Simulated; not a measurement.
# Ge4Lu3Au, a composed functional: a self-consistent calculation at fixed positions

Program: an electronic-structure code (development build), plane waves with its own PAW datasets. The system is an isolated atom, molecule or cluster in a periodic box.

## Input

Lengths are in Å, energies in eV and positions fractional. Keys for the starting density, mixing and convergence are left out.

```yaml
crystal:
  lattice:
    - [13.143312, 0.0, 0.0]
    - [0.0, 13.143312, 0.0]
    - [0.0, 0.0, 13.143312]
  atoms:
    - { symbol: Ge, position: [0.5, 0.307516901, 0.548007097] }
    - { symbol: Ge, position: [0.5, 0.5, 0.277086685] }
    - { symbol: Lu, position: [0.333304913, 0.40375845, 0.388434974] }
    - { symbol: Ge, position: [0.333288242, 0.596270425, 0.548007097] }
    - { symbol: Au, position: [0.5, 0.5, 0.5] }
    - { symbol: Lu, position: [0.666728429, 0.40375845, 0.388434974] }
    - { symbol: Ge, position: [0.666711758, 0.596270425, 0.548007097] }
    - { symbol: Lu, position: [0.500016671, 0.692511975, 0.388434974] }
kpoints:
  mp_grid: { grid: [1, 1, 1], shift: [0.0, 0.0, 0.0] }
magnetization:
  spin_polarized: false
scf:
  occupations: { method: fermi_dirac }
  lower_state_search: "off"
hamiltonian:
  pseudopotentials: { kind: paw }
  xc: { exchange: { rpw86: 0.52, pbe: 0.48 }, correlation: vwn5 }
basis:
  ecutwfc: 420
```

## Result

- Free energy: -75226.5574 eV per cell, -9403.3197 eV per atom (its zero depends on the PAW datasets)
- Energy extrapolated to zero smearing: -75226.2378 eV per cell
- Valence electrons: 150
- k-points at the start of the run: 1
- Spin: not polarised

Electrons near each atom are the smooth valence density's integral over a sphere (radii in Å: Ge 1.40, Lu 1.40, Au 1.40). The spheres may overlap, only waves up to 11 Å⁻¹ are summed, and the values aren't ionic charges.

| Atom | Electrons |
|---|---|
| Ge 1 | 12.59 |
| Ge 2 | 12.80 |
| Lu 3 | 22.70 |
| Ge 4 | 12.59 |
| Au 5 | 18.02 |
| Lu 6 | 22.70 |
| Ge 7 | 12.59 |
| Lu 8 | 22.70 |

Long-wave Fourier components of the smooth valence density, as its integral over the cell times exp(-iG·r), in electrons:

| h k l | d, Å | Re | Im |
|---|---|---|---|
| 0 0 1 | 13.143 | -116 | -47.9 |
| 0 1 0 | 13.143 | -108 | -2.01 |
| 1 0 0 | 13.143 | -108 | 0.01 |
| 0 1 1 | 9.294 | 78.0 | 36.8 |
| 0 1 -1 | 9.294 | 85.7 | -34.8 |
| 1 0 1 | 9.294 | 81.9 | 35.8 |
| 1 0 -1 | 9.294 | 81.9 | -35.8 |
| 1 1 0 | 9.294 | 75.2 | -3.54 |
| 1 -1 0 | 9.294 | 75.2 | 3.54 |
| 1 1 1 | 7.588 | -61.9 | -24.3 |
| 1 1 -1 | 7.588 | -48.4 | 27.8 |
| 1 -1 1 | 7.588 | -48.4 | -27.8 |
| 1 -1 -1 | 7.588 | -61.9 | 24.3 |
| 0 0 2 | 6.572 | 47.9 | 48.6 |

This state isn't known to be the ground state.
